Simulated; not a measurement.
# Se4Na3K4, LDA: a self-consistent calculation at fixed positions

Program: an electronic-structure code (development build), plane waves with its own PAW datasets. The cell is a crystal's, with a point defect. It was generated, and needn't be a real material.

## Input

Lengths are in Å, energies in eV and positions fractional. Keys for the starting density, mixing and convergence are left out.

```yaml
crystal:
  lattice:
    - [8.132432, 1.0e-05, -0.001742]
    - [6.0e-06, 4.854581, -0.000376]
    - [-0.001869, -0.000674, 8.715967]
  atoms:
    - { symbol: Se, position: [0.228887, 0.264724, 0.398237] }
    - { symbol: Se, position: [0.268778, 0.759396, 0.908389] }
    - { symbol: Se, position: [0.726404, 0.242089, 0.104461] }
    - { symbol: Se, position: [0.77671, 0.762492, 0.611533] }
    - { symbol: Na, position: [0.350701, 0.23462, 0.074913] }
    - { symbol: Na, position: [0.141429, 0.739081, 0.566642] }
    - { symbol: Na, position: [0.647055, 0.742617, 0.934183] }
    - { symbol: K, position: [0.479192, 0.257102, 0.689367] }
    - { symbol: K, position: [0.009667, 0.750177, 0.184774] }
    - { symbol: K, position: [0.988649, 0.248266, 0.816274] }
    - { symbol: K, position: [0.506537, 0.75646, 0.30668] }
kpoints:
  mp_grid: { grid: [3, 4, 2], shift: [0.0, 0.5, 0.5] }
magnetization:
  spin_polarized: false
scf:
  occupations: { method: fermi_dirac }
  lower_state_search: "off"
hamiltonian:
  pseudopotentials: { kind: paw }
  xc: lda
basis:
  ecutwfc: 420
```

## Result

- Free energy: -31928.4871 eV per cell, -2902.5897 eV per atom (its zero depends on the PAW datasets)
- Energy extrapolated to zero smearing: -31928.3576 eV per cell
- Valence electrons: 127
- k-points at the start of the run: 12
- Spin: not polarised

Electrons near each atom are the smooth valence density's integral over a sphere (radii in Å: Se 1.40, Na 1.40, K 1.40). The spheres may overlap, only waves up to 11 Å⁻¹ are summed, and the values aren't ionic charges.

| Atom | Electrons |
|---|---|
| Se 1 | 14.94 |
| Se 2 | 14.98 |
| Se 3 | 14.93 |
| Se 4 | 14.85 |
| Na 5 | 8.31 |
| Na 6 | 8.28 |
| Na 7 | 8.30 |
| K 8 | 7.83 |
| K 9 | 7.83 |
| K 10 | 7.82 |
| K 11 | 7.81 |

Long-wave Fourier components of the smooth valence density, as its integral over the cell times exp(-iG·r), in electrons:

| h k l | d, Å | Re | Im |
|---|---|---|---|
| 0 0 1 | 8.716 | 9.24 | 2.62 |
| 1 0 0 | 8.132 | -4.18 | -7.37 |
| 1 0 -1 | 5.947 | -4.74 | 2.82 |
| 1 0 1 | 5.945 | -12.5 | 9.13 |
| 0 1 0 | 4.855 | 1.22 | 7.67 |
| 0 0 2 | 4.358 | 11.0 | -7.27 |
| 0 1 -1 | 4.241 | 19.4 | -5.59 |
| 0 1 1 | 4.241 | -14.9 | -4.99 |
| 1 1 0 | 4.168 | -6.80 | 7.05 |
| 1 -1 0 | 4.168 | 5.57 | -3.69 |
| 2 0 0 | 4.066 | -30.6 | -5.89 |
| 1 0 -2 | 3.842 | -35.1 | -3.45 |
| 1 0 2 | 3.841 | 31.2 | -9.29 |
| 1 1 -1 | 3.761 | 22.7 | -9.07 |

This state isn't known to be the ground state.
